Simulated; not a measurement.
# O4K2F2S2, PBE: a self-consistent calculation at fixed positions

Program: an electronic-structure code (development build), plane waves with its own PAW datasets. The cell is strained, with displaced atoms. It was generated, and needn't be a real material.

## Input

Lengths are in Å, energies in eV and positions fractional. Keys for the starting density, mixing and convergence are left out.

```yaml
crystal:
  lattice:
    - [7.212044, 0.067533, 0.088789]
    - [0.054932, 5.681111, 0.058253]
    - [-1.412873, 0.03188, 4.414748]
  atoms:
    - { symbol: O, position: [0.686069, 0.0622, 0.341462] }
    - { symbol: O, position: [0.280221, 0.528696, 0.662532] }
    - { symbol: O, position: [0.292078, 0.967099, 0.65024] }
    - { symbol: O, position: [0.659868, 0.489703, 0.316368] }
    - { symbol: K, position: [0.266362, 0.223655, 0.115751] }
    - { symbol: K, position: [0.701834, 0.751612, 0.81949] }
    - { symbol: F, position: [0.866906, 0.274022, 0.772714] }
    - { symbol: F, position: [0.110336, 0.746155, 0.231745] }
    - { symbol: S, position: [0.82809, 0.236396, 0.449294] }
    - { symbol: S, position: [0.177899, 0.741439, 0.571375] }
kpoints:
  mp_grid: { grid: [3, 3, 4], shift: [0.5, 0.0, 0.0] }
magnetization:
  spin_polarized: false
scf:
  occupations: { method: fermi_dirac }
  lower_state_search: "off"
hamiltonian:
  pseudopotentials: { kind: paw }
  xc: pbe
basis:
  ecutwfc: 420
```

## Result

- Free energy: -8764.8110 eV per cell, -876.4811 eV per atom (its zero depends on the PAW datasets)
- Energy extrapolated to zero smearing: -8764.8110 eV per cell
- Valence electrons: 68
- k-points at the start of the run: 19
- Spin: not polarised

Electrons near each atom are the smooth valence density's integral over a sphere (radii in Å: O 0.95, K 1.40, F 0.96, S 1.32). The spheres may overlap, only waves up to 11 Å⁻¹ are summed, and the values aren't ionic charges.

| Atom | Electrons |
|---|---|
| O 1 | 5.96 |
| O 2 | 6.02 |
| O 3 | 5.85 |
| O 4 | 5.54 |
| K 5 | 7.82 |
| K 6 | 7.82 |
| F 7 | 6.93 |
| F 8 | 6.90 |
| S 9 | 8.28 |
| S 10 | 9.11 |

Long-wave Fourier components of the smooth valence density, as its integral over the cell times exp(-iG·r), in electrons:

| h k l | d, Å | Re | Im |
|---|---|---|---|
| 1 0 0 | 6.894 | 2.91 | -0.72 |
| 0 1 0 | 5.679 | -0.27 | -0.05 |
| 1 1 0 | 4.437 | 6.27 | -1.28 |
| 0 0 1 | 4.431 | -8.85 | 1.50 |
| 1 0 -1 | 4.353 | -0.94 | -1.50 |
| 1 -1 0 | 4.332 | -6.55 | -1.05 |
| 0 1 1 | 3.528 | -3.75 | -2.68 |
| 1 -1 -1 | 3.463 | 22.6 | 0.17 |
| 0 1 -1 | 3.460 | 3.00 | -0.80 |
| 1 1 -1 | 3.448 | -21.7 | 0.33 |
| 2 0 0 | 3.447 | -27.0 | -5.66 |
| 1 0 1 | 3.312 | 1.65 | -0.07 |
| 2 0 -1 | 3.216 | 19.7 | 5.41 |
| 2 1 0 | 2.979 | 14.5 | 3.23 |

This state isn't known to be the ground state.
